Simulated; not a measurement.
# NLa, r2SCAN: a self-consistent calculation at fixed positions

Program: an electronic-structure code (development build), plane waves with its own PAW datasets. The cell matches entry 1537959 of the Crystallography Open Database, at 1.027 times its volume per atom.

## Input

Lengths are in Å, energies in eV and positions fractional. Keys for the starting density, mixing and convergence are left out.

```yaml
crystal:
  lattice:
    - [0.0, 2.668456, 2.668456]
    - [2.668456, 0.0, 2.668456]
    - [2.668456, 2.668456, 0.0]
  atoms:
    - { symbol: "N", position: [0.5, 0.5, 0.5] }
    - { symbol: La, position: [0.0, 0.0, 0.0] }
kpoints:
  mp_grid: { grid: [6, 6, 6], shift: [0.0, 0.0, 0.0] }
magnetization:
  spin_polarized: false
scf:
  occupations: { method: fermi_dirac }
  lower_state_search: "off"
hamiltonian:
  pseudopotentials: { kind: paw }
  xc: r2scan
basis:
  ecutwfc: 500
```

## Result

- Free energy: -6652.5208 eV per cell, -3326.2604 eV per atom (its zero depends on the PAW datasets)
- Energy extrapolated to zero smearing: -6652.5182 eV per cell
- Valence electrons: 16
- k-points at the start of the run: 16
- Spin: not polarised

Electrons near each atom are the smooth valence density's integral over a sphere (radii in Å: N 1.02, La 1.40). The spheres may overlap, only waves up to 11 Å⁻¹ are summed, and the values aren't ionic charges.

| Atom | Electrons |
|---|---|
| N 1 | 4.75 |
| La 2 | 8.21 |

Long-wave Fourier components of the smooth valence density, as its integral over the cell times exp(-iG·r), in electrons:

| h k l | d, Å | Re | Im |
|---|---|---|---|
| 0 0 1 | 3.081 | 0.57 | 0.00 |
| 0 1 0 | 3.081 | 0.57 | 0.00 |
| 1 0 0 | 3.081 | 0.57 | 0.00 |
| 1 1 1 | 3.081 | 0.57 | 0.00 |
| 0 1 1 | 2.668 | 6.44 | 0.00 |
| 1 0 1 | 2.668 | 6.44 | 0.00 |
| 1 1 0 | 2.668 | 6.44 | 0.00 |
| 1 2 1 | 1.887 | 2.83 | 0.00 |
| 2 1 1 | 1.887 | 2.83 | 0.00 |
| 0 1 -1 | 1.887 | 2.83 | 0.00 |
| 1 0 -1 | 1.887 | 2.83 | 0.00 |
| 1 1 2 | 1.887 | 2.83 | 0.00 |
| 1 -1 0 | 1.887 | 2.83 | 0.00 |
| 0 1 2 | 1.609 | -0.79 | 0.00 |

This state isn't known to be the ground state.
